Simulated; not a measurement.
# In, a composed functional: a self-consistent calculation at fixed positions

Program: an electronic-structure code (development build), plane waves with its own PAW datasets. The cell matches entry 9012377 of the Crystallography Open Database, at 0.969 times its volume per atom.

## Input

Lengths are in Å, energies in eV and positions fractional. Keys for the starting density, mixing and convergence are left out.

```yaml
crystal:
  lattice:
    - [-2.27084397, 2.27084397, 2.44171505]
    - [2.27084397, -2.27084397, 2.44171505]
    - [2.27084397, 2.27084397, -2.44171505]
  atoms:
    - { symbol: In, position: [0.0, 0.0, 0.0] }
kpoints:
  mp_grid: { grid: [5, 5, 6], shift: [0.0, 0.0, 0.5] }
magnetization:
  spin_polarized: false
scf:
  occupations: { method: fermi_dirac }
  lower_state_search: "off"
hamiltonian:
  pseudopotentials: { kind: paw }
  xc: { exchange: { rpw86: 0.6, slater: 0.4 }, correlation: pbesol }
basis:
  ecutwfc: 420
```

## Result

- Free energy: -5556.8034 eV per cell, -5556.8034 eV per atom (its zero depends on the PAW datasets)
- Energy extrapolated to zero smearing: -5556.7883 eV per cell
- Valence electrons: 13
- k-points at the start of the run: 45
- Spin: not polarised

Electrons near each atom are the smooth valence density's integral over a sphere (radii in Å: In 1.40). The spheres may overlap, only waves up to 11 Å⁻¹ are summed, and the values aren't ionic charges.

| Atom | Electrons |
|---|---|
| In 1 | 11.21 |

Long-wave Fourier components of the smooth valence density, as its integral over the cell times exp(-iG·r), in electrons:

| h k l | d, Å | Re | Im |
|---|---|---|---|
| 0 1 0 | 3.326 | 8.15 | 0.00 |
| 0 1 -1 | 3.326 | 8.14 | 0.00 |
| 1 0 0 | 3.326 | 8.15 | 0.00 |
| 1 0 -1 | 3.326 | 8.14 | 0.00 |
| 0 0 1 | 3.212 | 7.93 | 0.00 |
| 1 -1 0 | 3.212 | 7.93 | 0.00 |
| 1 1 -1 | 2.442 | 6.15 | 0.00 |
| 1 -1 1 | 2.271 | 5.65 | 0.00 |
| 1 -1 -1 | 2.271 | 5.65 | 0.00 |
| 2 0 -1 | 1.944 | 4.58 | 0.00 |
| 0 2 -1 | 1.944 | 4.58 | 0.00 |
| 1 1 0 | 1.944 | 4.58 | 0.00 |
| 1 1 -2 | 1.944 | 4.58 | 0.00 |
| 0 1 1 | 1.875 | 4.32 | 0.00 |

This state isn't known to be the ground state.
